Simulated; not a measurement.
# Rb2Br2AlLiSi, a composed functional: a self-consistent calculation at fixed positions

Program: an electronic-structure code (development build), plane waves with its own PAW datasets. The cell is a stack of two films. It was generated, and needn't be a real material.

## Input

Lengths are in Å, energies in eV and positions fractional. Keys for the starting density, mixing and convergence are left out.

```yaml
crystal:
  lattice:
    - [4.451018, 0.092969, 0.032051]
    - [2.306023, 3.874465, 0.014291]
    - [0.088082, -0.005504, 12.122005]
  atoms:
    - { symbol: Rb, position: [0.653319, 0.885577, 0.273466] }
    - { symbol: Rb, position: [0.019702, 0.236881, 0.644297] }
    - { symbol: Br, position: [0.016016, 0.229029, 0.088279] }
    - { symbol: Br, position: [0.314625, 0.584958, 0.460185] }
    - { symbol: Al, position: [0.190358, 0.597558, 0.813241] }
    - { symbol: Li, position: [0.84194, 0.285942, 0.938144] }
    - { symbol: Si, position: [0.523089, 0.943519, 0.877685] }
kpoints:
  mp_grid: { grid: [5, 5, 2], shift: [0.5, 0.0, 0.0] }
magnetization:
  spin_polarized: false
scf:
  occupations: { method: fermi_dirac }
  lower_state_search: "off"
hamiltonian:
  pseudopotentials: { kind: paw }
  xc: { exchange: r2scan, correlation: pbesol }
basis:
  ecutwfc: 500
```

## Result

- Free energy: -13562.2700 eV per cell, -1937.4671 eV per atom (its zero depends on the PAW datasets)
- Energy extrapolated to zero smearing: -13562.2654 eV per cell
- Valence electrons: 42
- k-points at the start of the run: 26
- Spin: not polarised

Electrons near each atom are the smooth valence density's integral over a sphere (radii in Å: Rb 1.40, Br 1.40, Al 1.40, Li 1.40, Si 1.40). The spheres may overlap, only waves up to 11 Å⁻¹ are summed, and the values aren't ionic charges.

| Atom | Electrons |
|---|---|
| Rb 1 | 7.48 |
| Rb 2 | 7.52 |
| Br 3 | 6.25 |
| Br 4 | 6.15 |
| Al 5 | 1.93 |
| Li 6 | 3.44 |
| Si 7 | 3.13 |

Long-wave Fourier components of the smooth valence density, as its integral over the cell times exp(-iG·r), in electrons:

| h k l | d, Å | Re | Im |
|---|---|---|---|
| 0 0 1 | 12.121 | -0.85 | -0.70 |
| 0 0 2 | 6.061 | -0.31 | -1.07 |
| 0 0 3 | 4.040 | 2.13 | 2.72 |
| 1 1 0 | 3.917 | -2.14 | -6.74 |
| 0 1 0 | 3.825 | 1.89 | -4.58 |
| 1 0 0 | 3.777 | 4.46 | 0.66 |
| 1 1 1 | 3.741 | 1.75 | -0.47 |
| 1 1 -1 | 3.714 | -5.81 | -7.49 |
| 0 1 -1 | 3.650 | -2.35 | -1.13 |
| 0 1 1 | 3.647 | 9.02 | -6.50 |
| 1 0 1 | 3.619 | 5.62 | 9.22 |
| 1 0 -1 | 3.593 | -1.42 | -0.42 |
| 1 1 2 | 3.308 | -0.41 | -1.45 |
| 1 1 -2 | 3.272 | 15.7 | -0.96 |

This state isn't known to be the ground state.
